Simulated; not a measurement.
# Mn2As2Ba, PBE: a self-consistent calculation at fixed positions

Program: an electronic-structure code (development build), plane waves with its own PAW datasets. The cell is a known structure type with other elements put in, at an estimated volume. It was generated, and needn't be a real material.

## Input

Lengths are in Å, energies in eV and positions fractional. Keys for the starting density, mixing and convergence are left out.

```yaml
crystal:
  lattice:
    - [4.468443, 0.0, 0.0]
    - [-2.234221, 3.869787, 0.0]
    - [0.0, 0.0, 7.164334]
  atoms:
    - { symbol: Mn, position: [0.3333, 0.6667, 0.36944] }
    - { symbol: Mn, position: [0.6667, 0.3333, 0.63056] }
    - { symbol: As, position: [0.3333, 0.6667, 0.76793] }
    - { symbol: As, position: [0.6667, 0.3333, 0.23207] }
    - { symbol: Ba, position: [0.0, 0.0, 0.0] }
kpoints:
  mp_grid: { grid: [5, 5, 3], shift: [0.0, 0.0, 0.5] }
magnetization:
  spin_polarized: false
scf:
  occupations: { method: fermi_dirac }
  lower_state_search: "off"
hamiltonian:
  pseudopotentials: { kind: paw }
  xc: pbe
basis:
  ecutwfc: 420
```

## Result

- Free energy: -23457.0574 eV per cell, -4691.4115 eV per atom (its zero depends on the PAW datasets)
- Energy extrapolated to zero smearing: -23456.8425 eV per cell
- Valence electrons: 70
- k-points at the start of the run: 24
- Spin: not polarised

Electrons near each atom are the smooth valence density's integral over a sphere (radii in Å: Mn 1.40, As 1.40, Ba 1.40). The spheres may overlap, only waves up to 11 Å⁻¹ are summed, and the values aren't ionic charges.

| Atom | Electrons |
|---|---|
| Mn 1 | 13.95 |
| Mn 2 | 13.95 |
| As 3 | 14.01 |
| As 4 | 14.01 |
| Ba 5 | 7.51 |

Long-wave Fourier components of the smooth valence density, as the integral over the cell of the density times exp(-iG·r), in electrons:

| h k l | d, Å | Re | Im |
|---|---|---|---|
| 0 0 1 | 7.164 | -7.83 | 0.00 |
| 0 1 0 | 3.870 | -18.4 | 0.00 |
| 1 0 0 | 3.870 | -18.4 | 0.00 |
| 1 -1 0 | 3.870 | -18.4 | 0.00 |
| 0 0 2 | 3.582 | -18.8 | 0.00 |
| 0 1 1 | 3.405 | 5.94 | 0.00 |
| 0 1 -1 | 3.405 | 15.1 | 0.00 |
| 1 0 1 | 3.405 | 15.1 | 0.00 |
| 1 0 -1 | 3.405 | 5.94 | 0.00 |
| 1 -1 1 | 3.405 | 5.95 | 0.00 |
| 1 -1 -1 | 3.405 | 15.2 | 0.00 |
| 0 1 2 | 2.629 | -7.71 | 0.00 |
| 0 1 -2 | 2.629 | 32.1 | 0.00 |
| 1 0 2 | 2.629 | 32.1 | 0.00 |

This state isn't known to be the ground state. Spin polarisation was switched off, and a magnetic state may lie much lower.
